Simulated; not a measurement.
# GeBaP2O8, PBE: a self-consistent calculation at fixed positions

Program: an electronic-structure code (development build), plane waves with its own PAW datasets. The cell is a slab in vacuum. It was generated, and needn't be a real material.

## Input

Lengths are in Å, energies in eV and positions fractional. Keys for the starting density, mixing and convergence are left out.

```yaml
crystal:
  lattice:
    - [4.6451, 0.0, 0.0]
    - [0.71191, 7.825399, 0.0]
    - [0.0, 0.0, 20.38640654]
  atoms:
    - { symbol: Ge, position: [0.031892, 0.00542, 0.4169445] }
    - { symbol: Ba, position: [0.039953, 0.530587, 0.42571383] }
    - { symbol: P, position: [0.631076, 0.788057, 0.49004477] }
    - { symbol: P, position: [0.93526, 0.214075, 0.55517697] }
    - { symbol: O, position: [0.387695, 0.947951, 0.45831406] }
    - { symbol: O, position: [0.142692, 0.064897, 0.58088339] }
    - { symbol: O, position: [0.524535, 0.629001, 0.48609486] }
    - { symbol: O, position: [0.069415, 0.41698, 0.55787652] }
    - { symbol: O, position: [0.633719, 0.830519, 0.57200031] }
    - { symbol: O, position: [0.666473, 0.195798, 0.5830555] }
    - { symbol: O, position: [0.967224, 0.203116, 0.47137033] }
    - { symbol: O, position: [0.891326, 0.813067, 0.46726117] }
kpoints:
  mp_grid: { grid: [4, 3, 1], shift: [0.5, 0.5, 0.0] }
magnetization:
  spin_polarized: false
scf:
  occupations: { method: methfessel_paxton, width: 0.1037 }
  lower_state_search: "off"
hamiltonian:
  pseudopotentials: { kind: paw }
  xc: pbe
efield:
  axis: 3
  dipole_correction: true
basis:
  ecutwfc: 420
```

## Result

- Free energy: -16289.2886 eV per cell, -1357.4407 eV per atom (its zero depends on the PAW datasets)
- Energy extrapolated to zero smearing: -16289.2836 eV per cell
- Valence electrons: 82
- k-points at the start of the run: 6
- Spin: not polarised

Electrons near each atom are the smooth valence density's integral over a sphere (radii in Å: Ge 1.40, Ba 1.40, P 1.39, O 0.95). The spheres may overlap, only waves up to 11 Å⁻¹ are summed, and the values aren't ionic charges.

| Atom | Electrons |
|---|---|
| Ge 1 | 13.29 |
| Ba 2 | 7.38 |
| P 3 | 10.47 |
| P 4 | 8.91 |
| O 5 | 5.75 |
| O 6 | 5.64 |
| O 7 | 6.03 |
| O 8 | 5.50 |
| O 9 | 5.48 |
| O 10 | 5.87 |
| O 11 | 5.76 |
| O 12 | 6.21 |

Long-wave Fourier components of the smooth valence density, as its integral over the cell times exp(-iG·r), in electrons:

| h k l | d, Å | Re | Im |
|---|---|---|---|
| 0 0 1 | 20.386 | -74.9 | -3.31 |
| 0 0 2 | 10.193 | 55.7 | 5.81 |
| 0 1 0 | 7.825 | 17.6 | 1.40 |
| 0 1 1 | 7.306 | -9.78 | -3.82 |
| 0 1 -1 | 7.306 | -20.9 | -0.30 |
| 0 0 3 | 6.795 | -30.4 | -7.31 |
| 0 1 2 | 6.207 | -0.39 | 7.15 |
| 0 1 -2 | 6.207 | 19.0 | 0.42 |
| 0 1 3 | 5.131 | 10.2 | -10.7 |
| 0 1 -3 | 5.131 | -13.1 | -1.21 |
| 0 0 4 | 5.097 | 5.79 | 8.18 |
| 1 0 0 | 4.626 | 19.6 | 3.49 |
| 1 0 1 | 4.511 | -20.2 | -10.6 |
| 1 0 -1 | 4.511 | -14.0 | 3.54 |

This state isn't known to be the ground state.
